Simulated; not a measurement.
# TaP, HSE06 with spin-orbit coupling: a self-consistent calculation at fixed positions

Program: an electronic-structure code (development build), plane waves with its own PAW datasets. The cell is a known structure type with other elements put in, at an estimated volume. It was generated, and needn't be a real material.

## Input

Lengths are in Å, energies in eV and positions fractional. Keys for the starting density, mixing and convergence are left out.

```yaml
crystal:
  lattice:
    - [0.0, 2.544454, 2.544454]
    - [2.544454, 0.0, 2.544454]
    - [2.544454, 2.544454, 0.0]
  atoms:
    - { symbol: Ta, position: [0.0, 0.0, 0.0] }
    - { symbol: P, position: [0.5, 0.5, 0.5] }
kpoints:
  mp_grid: { grid: [4, 4, 4], shift: [0, 0, 0] }
magnetization:
  noncollinear: true
  spin_orbit: true
scf:
  occupations: { method: fermi_dirac, width: 0.072 }
hamiltonian:
  pseudopotentials: { kind: paw_fr }
  xc: hse06
basis:
  ecutwfc: 420
```

## Result

The hybrid ran on the mesh above. Its free energy and density were then corrected to a 6×6×6 mesh, by adding the change that a PBE run showed between the two meshes.

- Free energy: -10694.7469 eV per cell, -5347.3734 eV per atom (its zero depends on the PAW datasets)
- Valence electrons: 18
- k-points at the start of the run: 8
- Spin: spinor wavefunctions, with every site's spin moment under 0.01 μB

Electrons near each atom are the smooth valence density's integral over a sphere (radii in Å: Ta 1.40, P 1.39). The spheres may overlap, only waves up to 11 Å⁻¹ are summed, and the values aren't ionic charges.

| Atom | Electrons |
|---|---|
| Ta 1 | 11.22 |
| P 2 | 5.12 |

Long-wave Fourier components of the smooth valence density, as the integral over the cell of the density times exp(-iG·r), in electrons:

| h k l | d, Å | Re | Im |
|---|---|---|---|
| 0 0 1 | 2.938 | 4.60 | 0.00 |
| 0 1 0 | 2.938 | 4.60 | 0.00 |
| 1 0 0 | 2.938 | 4.60 | 0.00 |
| 1 1 1 | 2.938 | 4.60 | 0.00 |
| 0 1 1 | 2.545 | 6.33 | 0.00 |
| 1 0 1 | 2.545 | 6.33 | 0.00 |
| 1 1 0 | 2.545 | 6.33 | 0.00 |
| 0 1 -1 | 1.799 | 2.75 | 0.00 |
| 1 0 -1 | 1.799 | 2.75 | 0.00 |
| 1 1 2 | 1.799 | 2.75 | 0.00 |
| 1 2 1 | 1.799 | 2.75 | 0.00 |
| 1 -1 0 | 1.799 | 2.75 | 0.00 |
| 2 1 1 | 1.799 | 2.75 | 0.00 |
| 0 1 2 | 1.534 | 1.93 | 0.00 |

This state isn't known to be the ground state.
